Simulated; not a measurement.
# Ge4Ti4Gd4, PBE +U: a self-consistent calculation at fixed positions

Program: an electronic-structure code (development build), plane waves with its own PAW datasets. The cell matches entry 1522056 of the Crystallography Open Database, at 0.965 times its volume per atom.

## Input

Lengths are in Å, energies in eV and positions fractional. Keys for the starting density, mixing and convergence are left out.

```yaml
crystal:
  lattice:
    - [0.0, 0.0, 15.27266703]
    - [4.01730241, 0.0, 0.0]
    - [0.0, 4.01730241, 0.0]
  atoms:
    - { symbol: Ge, position: [0.1268, 0.0, 0.0] }
    - { symbol: Ge, position: [0.6268, 0.5, 0.5] }
    - { symbol: Ge, position: [0.3732, 0.5, 0.5] }
    - { symbol: Ge, position: [0.8732, 0.0, 0.0] }
    - { symbol: Ti, position: [0.0, 0.0, 0.5] }
    - { symbol: Ti, position: [0.5, 0.5, 0.0] }
    - { symbol: Ti, position: [0.0, 0.5, 0.0] }
    - { symbol: Ti, position: [0.5, 0.0, 0.5] }
    - { symbol: Gd, position: [0.3251, 0.0, 0.0] }
    - { symbol: Gd, position: [0.8251, 0.5, 0.5] }
    - { symbol: Gd, position: [0.1749, 0.5, 0.5] }
    - { symbol: Gd, position: [0.6749, 0.0, 0.0] }
kpoints:
  mp_grid: { grid: [2, 5, 5], shift: [0.5, 0.5, 0.5] }
magnetization:
  spin_polarized: true
scf:
  occupations: { method: fermi_dirac }
hamiltonian:
  pseudopotentials: { kind: paw }
  xc: pbe
  hubbard:
    projectors: all-electron-ortho-atomic
    sites:
      - { species: Gd, l: f, u_eff: 6.71 }
      - { species: Ti, l: d, u_eff: 6.89 }
basis:
  ecutwfc: 420
```

## Result

- Free energy: -64496.0758 eV per cell, -5374.6730 eV per atom (its zero depends on the PAW datasets)
- Energy extrapolated to zero smearing: -64496.0038 eV per cell
- Valence electrons: 176
- k-points at the start of the run: 25 (the crystal's symmetry wasn't imposed)
- Spin: collinear
- Total spin moment of the cell: about 0.0 μB

Electrons near each atom are the smooth valence density's integral over a sphere (radii in Å: Ge 1.40, Ti 1.40, Gd 1.40). The spheres may overlap, only waves up to 11 Å⁻¹ are summed, and the values aren't ionic charges. The spin moments are the program's own, from other spheres that don't overlap.

| Atom | Electrons | Spin moment, μB |
|---|---|---|
| Ge 1 | 13.24 | -0.07 |
| Ge 2 | 13.24 | 0.07 |
| Ge 3 | 13.24 | -0.05 |
| Ge 4 | 13.24 | 0.05 |
| Ti 5 | 10.84 | 1.48 |
| Ti 6 | 10.84 | -1.48 |
| Ti 7 | 10.87 | -1.71 |
| Ti 8 | 10.87 | 1.71 |
| Gd 9 | 15.78 | 7.17 |
| Gd 10 | 15.78 | -7.17 |
| Gd 11 | 15.78 | 7.16 |
| Gd 12 | 15.78 | -7.16 |

Long-wave Fourier components of the smooth valence density, as its integral over the cell times exp(-iG·r), in electrons:

| h k l | d, Å | Re | Im |
|---|---|---|---|
| 2 0 0 | 7.636 | 4.33 | 0.00 |
| 1 0 1 | 3.885 | 8.05 | 0.03 |
| 1 0 -1 | 3.885 | 8.05 | 0.03 |
| 1 1 0 | 3.885 | 8.10 | -0.03 |
| 1 -1 0 | 3.885 | 8.10 | -0.03 |
| 4 0 0 | 3.818 | -25.6 | 0.01 |
| 3 0 1 | 3.154 | 13.3 | -0.02 |
| 3 0 -1 | 3.154 | 13.3 | -0.02 |
| 3 1 0 | 3.154 | 13.3 | 0.01 |
| 3 -1 0 | 3.154 | 13.3 | 0.01 |
| 0 1 1 | 2.841 | 49.4 | 0.00 |
| 0 1 -1 | 2.841 | 49.4 | 0.00 |
| 2 1 1 | 2.662 | -48.9 | 0.00 |
| 2 1 -1 | 2.662 | -48.9 | 0.00 |

A later search on this cell and these settings reached a lower state, so the state above isn't the ground state.
